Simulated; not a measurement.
# P2Y2, r2SCAN: a self-consistent calculation at fixed positions

Program: an electronic-structure code (development build), plane waves with its own PAW datasets. The cell is a known structure type with other elements put in, at an estimated volume, with no exact symmetry. It was generated, and needn't be a real material.

## Input

Lengths are in Å, energies in eV and positions fractional. Keys for the starting density, mixing and convergence are left out.

```yaml
crystal:
  lattice:
    - [-5.71316749, 2.85852552, 2.85709385]
    - [2.85724158, -6.94e-06, 2.85841646]
    - [2.85667644, 2.85815174, 0.00055919]
  atoms:
    - { symbol: P, position: [0.023231, 0.94444, 0.013295] }
    - { symbol: P, position: [0.539623, 0.529022, 0.461151] }
    - { symbol: "Y", position: [0.278517, 0.79739, 0.743767] }
    - { symbol: "Y", position: [0.769592, 0.213243, 0.293228] }
kpoints:
  mp_grid: { grid: [3, 5, 5], shift: [0.5, 0.0, 0.0] }
magnetization:
  spin_polarized: false
scf:
  occupations: { method: gaussian, width: 0.0881 }
  lower_state_search: "off"
hamiltonian:
  pseudopotentials: { kind: paw }
  xc: r2scan
basis:
  ecutwfc: 500
```

## Result

- Free energy: -9244.8437 eV per cell, -2311.2109 eV per atom (its zero depends on the PAW datasets)
- Energy extrapolated to zero smearing: -9244.8431 eV per cell
- Valence electrons: 32
- k-points at the start of the run: 38
- Spin: not polarised

Electrons near each atom are the smooth valence density's integral over a sphere (radii in Å: P 1.39, Y 1.40). The spheres may overlap, only waves up to 11 Å⁻¹ are summed, and the values aren't ionic charges.

| Atom | Electrons |
|---|---|
| P 1 | 4.65 |
| P 2 | 4.71 |
| Y 3 | 8.81 |
| Y 4 | 8.88 |

Long-wave Fourier components of the smooth valence density, as its integral over the cell times exp(-iG·r), in electrons:

| h k l | d, Å | Re | Im |
|---|---|---|---|
| 1 0 0 | 6.599 | -0.40 | 0.51 |
| 0 1 0 | 3.447 | 3.06 | 1.21 |
| 0 0 1 | 3.447 | -1.81 | -0.62 |
| 1 -1 -1 | 3.446 | -1.08 | -0.26 |
| 1 -1 0 | 3.300 | -6.90 | 0.07 |
| 0 1 1 | 3.300 | -6.91 | 2.49 |
| 2 0 0 | 3.300 | -6.85 | 1.68 |
| 1 0 -1 | 3.299 | -7.10 | -0.87 |
| 1 0 1 | 2.858 | 12.7 | -2.95 |
| 1 1 0 | 2.858 | 12.4 | -2.10 |
| 2 -1 -1 | 2.857 | 12.5 | -3.31 |
| 1 1 1 | 2.623 | 1.18 | 0.04 |
| 2 -1 0 | 2.622 | -2.01 | 0.11 |
| 2 0 -1 | 2.622 | 2.15 | 0.24 |

This state isn't known to be the ground state.
